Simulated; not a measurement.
# GdBi2O4IBe2Te2, PBE: a self-consistent calculation at fixed positions

Program: an electronic-structure code (development build), plane waves with its own PAW datasets. The cell is a stack of two films. It was generated, and needn't be a real material.

## Input

Lengths are in Å, energies in eV and positions fractional. Keys for the starting density, mixing and convergence are left out.

```yaml
crystal:
  lattice:
    - [3.898237, -0.031306, -0.024002]
    - [-0.031306, 3.910324, 0.011829]
    - [-0.094188, 0.046419, 15.722936]
  atoms:
    - { symbol: Gd, position: [0.543395, 0.356206, 0.237578] }
    - { symbol: Bi, position: [0.065565, 0.830222, 0.076578] }
    - { symbol: Bi, position: [0.061308, 0.805915, 0.400177] }
    - { symbol: O, position: [0.06192, 0.339521, 0.150097] }
    - { symbol: O, position: [0.57535, 0.821135, 0.149146] }
    - { symbol: O, position: [0.072469, 0.316594, 0.331731] }
    - { symbol: O, position: [0.562058, 0.860517, 0.324677] }
    - { symbol: I, position: [0.607007, 0.33331, 0.549597] }
    - { symbol: Be, position: [0.557143, 0.571837, 0.762388] }
    - { symbol: Be, position: [0.054819, 0.037121, 0.939192] }
    - { symbol: Te, position: [0.031567, 0.552151, 0.676103] }
    - { symbol: Te, position: [0.564044, 0.046792, 0.851274] }
kpoints:
  mp_grid: { grid: [5, 5, 2], shift: [0.0, 0.5, 0.0] }
magnetization:
  spin_polarized: false
scf:
  occupations: { method: fermi_dirac }
  lower_state_search: "off"
hamiltonian:
  pseudopotentials: { kind: paw }
  xc: pbe
basis:
  ecutwfc: 420
```

## Result

- Free energy: -58047.0851 eV per cell, -4837.2571 eV per atom (its zero depends on the PAW datasets)
- Energy extrapolated to zero smearing: -58046.6776 eV per cell
- Valence electrons: 125
- k-points at the start of the run: 26
- Spin: not polarised

Electrons near each atom are the smooth valence density's integral over a sphere (radii in Å: Gd 1.40, Bi 1.40, O 0.95, I 1.40, Be 1.31, Te 1.40). The spheres may overlap, only waves up to 11 Å⁻¹ are summed, and the values aren't ionic charges.

| Atom | Electrons |
|---|---|
| Gd 1 | 15.89 |
| Bi 2 | 12.84 |
| Bi 3 | 12.71 |
| O 4 | 5.65 |
| O 5 | 5.65 |
| O 6 | 5.67 |
| O 7 | 5.65 |
| I 8 | 15.15 |
| Be 9 | 2.10 |
| Be 10 | 1.93 |
| Te 11 | 14.23 |
| Te 12 | 14.27 |

Long-wave Fourier components of the smooth valence density, as its integral over the cell times exp(-iG·r), in electrons:

| h k l | d, Å | Re | Im |
|---|---|---|---|
| 0 0 1 | 15.722 | -7.75 | -18.6 |
| 0 0 2 | 7.861 | -15.1 | -7.64 |
| 0 0 3 | 5.241 | -5.35 | 2.32 |
| 0 0 4 | 3.930 | -19.3 | -9.35 |
| 0 1 0 | 3.910 | -4.96 | -2.68 |
| 1 0 0 | 3.898 | -2.91 | 5.72 |
| 0 1 1 | 3.800 | 18.8 | 6.03 |
| 1 0 -1 | 3.794 | 2.80 | -4.48 |
| 0 1 -1 | 3.789 | 16.4 | 6.40 |
| 1 0 1 | 3.772 | -6.17 | -2.64 |
| 0 1 2 | 3.509 | 7.90 | 30.1 |
| 1 0 -2 | 3.509 | 9.65 | 8.12 |
| 0 1 -2 | 3.493 | 11.7 | -16.3 |
| 1 0 2 | 3.475 | 9.69 | -10.2 |

This state isn't known to be the ground state.
